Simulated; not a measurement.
# Be2Os2Nd, PBE: a self-consistent calculation at fixed positions

Program: an electronic-structure code (development build), plane waves with its own PAW datasets. The cell is a known structure type with other elements put in, then strained and with its atoms displaced. It was generated, and needn't be a real material.

## Input

Lengths are in Å, energies in eV and positions fractional. Keys for the starting density, mixing and convergence are left out.

```yaml
crystal:
  lattice:
    - [0.016877, 3.720421, -0.034902]
    - [3.999458, 0.016877, 0.014078]
    - [1.991671, 1.909549, -4.673622]
  atoms:
    - { symbol: Be, position: [0.345613, 0.369153, 0.26937] }
    - { symbol: Be, position: [0.602169, 0.597882, 0.759617] }
    - { symbol: Os, position: [0.733815, 0.232908, 0.503395] }
    - { symbol: Os, position: [0.260818, 0.771271, 0.49732] }
    - { symbol: Nd, position: [0.018019, 0.001641, 0.97301] }
kpoints:
  mp_grid: { grid: [5, 5, 4], shift: [0.0, 0.0, 0.5] }
magnetization:
  spin_polarized: false
scf:
  occupations: { method: fermi_dirac }
  lower_state_search: "off"
hamiltonian:
  pseudopotentials: { kind: paw }
  xc: pbe
basis:
  ecutwfc: 420
```

## Result

- Free energy: -30284.0349 eV per cell, -6056.8070 eV per atom (its zero depends on the PAW datasets)
- Energy extrapolated to zero smearing: -30283.8041 eV per cell
- Valence electrons: 50
- k-points at the start of the run: 50
- Spin: not polarised

Electrons near each atom are the smooth valence density's integral over a sphere (radii in Å: Be 1.31, Os 1.40, Nd 1.40). The spheres may overlap, only waves up to 11 Å⁻¹ are summed, and the values aren't ionic charges.

| Atom | Electrons |
|---|---|
| Be 1 | 2.99 |
| Be 2 | 2.76 |
| Os 3 | 15.27 |
| Os 4 | 15.23 |
| Nd 5 | 11.75 |

Long-wave Fourier components of the smooth valence density, as its integral over the cell times exp(-iG·r), in electrons:

| h k l | d, Å | Re | Im |
|---|---|---|---|
| 0 0 1 | 4.662 | -15.4 | 1.76 |
| 0 1 0 | 3.685 | 9.39 | -0.29 |
| 0 1 1 | 3.666 | 4.66 | 1.34 |
| 1 0 1 | 3.477 | 7.90 | 0.38 |
| 1 0 0 | 3.434 | 4.69 | -1.13 |
| 1 1 1 | 2.736 | -9.41 | 0.46 |
| 1 -1 0 | 2.712 | -9.61 | -1.01 |
| 0 1 -1 | 2.463 | 3.23 | -0.75 |
| 0 1 2 | 2.446 | 6.25 | 1.49 |
| 1 0 2 | 2.407 | 4.35 | 1.05 |
| 1 1 2 | 2.368 | 17.6 | 0.90 |
| 1 0 -1 | 2.364 | 6.15 | -1.11 |
| 1 -1 1 | 2.363 | 17.9 | 0.63 |
| 1 1 0 | 2.351 | 17.4 | -0.48 |

This state isn't known to be the ground state.
